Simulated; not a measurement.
# In2Mg2Os, a composed functional: a self-consistent calculation at fixed positions

Program: an electronic-structure code (development build), plane waves with its own PAW datasets. The cell is a known structure type with other elements put in, at an estimated volume. It was generated, and needn't be a real material.

## Input

Lengths are in Å, energies in eV and positions fractional. Keys for the starting density, mixing and convergence are left out.

```yaml
crystal:
  lattice:
    - [2.20149918, 3.81310531, 0.0]
    - [-2.20149918, 3.81310531, 0.0]
    - [0.0, 0.0, 7.44704689]
  atoms:
    - { symbol: In, position: [0.3333, 0.3334, 0.2641] }
    - { symbol: In, position: [0.6667, 0.6666, 0.7359] }
    - { symbol: Mg, position: [0.3333, 0.3334, 0.6274] }
    - { symbol: Mg, position: [0.6667, 0.6666, 0.3726] }
    - { symbol: Os, position: [0.0, 0.0, 0.0] }
kpoints:
  mp_grid: { grid: [5, 5, 3], shift: [0.0, 0.0, 0.0] }
magnetization:
  spin_polarized: false
scf:
  occupations: { method: fermi_dirac }
  lower_state_search: "off"
hamiltonian:
  pseudopotentials: { kind: paw }
  xc: { exchange: rpbe, correlation: none }
basis:
  ecutwfc: 420
```

## Result

- Free energy: -26164.5614 eV per cell, -5232.9123 eV per atom (its zero depends on the PAW datasets)
- Energy extrapolated to zero smearing: -26164.4849 eV per cell
- Valence electrons: 62
- k-points at the start of the run: 24
- Spin: not polarised

Electrons near each atom are the smooth valence density's integral over a sphere (radii in Å: In 1.40, Mg 1.40, Os 1.40). The spheres may overlap, only waves up to 11 Å⁻¹ are summed, and the values aren't ionic charges.

| Atom | Electrons |
|---|---|
| In 1 | 11.57 |
| In 2 | 11.57 |
| Mg 3 | 9.07 |
| Mg 4 | 9.07 |
| Os 5 | 14.23 |

Long-wave Fourier components of the smooth valence density, as its integral over the cell times exp(-iG·r), in electrons:

| h k l | d, Å | Re | Im |
|---|---|---|---|
| 0 0 1 | 7.447 | -0.36 | 0.00 |
| 0 1 0 | 3.813 | -5.75 | 0.00 |
| 1 0 0 | 3.813 | -5.73 | 0.00 |
| 1 1 0 | 3.813 | -5.73 | 0.00 |
| 0 0 2 | 3.724 | -7.02 | 0.00 |
| 0 1 1 | 3.394 | 10.9 | 0.00 |
| 0 1 -1 | 3.394 | 21.2 | 0.00 |
| 1 0 1 | 3.394 | 10.9 | 0.00 |
| 1 0 -1 | 3.394 | 21.2 | 0.00 |
| 1 1 1 | 3.394 | 21.2 | 0.00 |
| 1 1 -1 | 3.394 | 10.9 | 0.00 |
| 0 1 2 | 2.664 | 5.18 | 0.00 |
| 0 1 -2 | 2.664 | 23.9 | 0.00 |
| 1 0 2 | 2.664 | 5.17 | 0.00 |

This state isn't known to be the ground state.
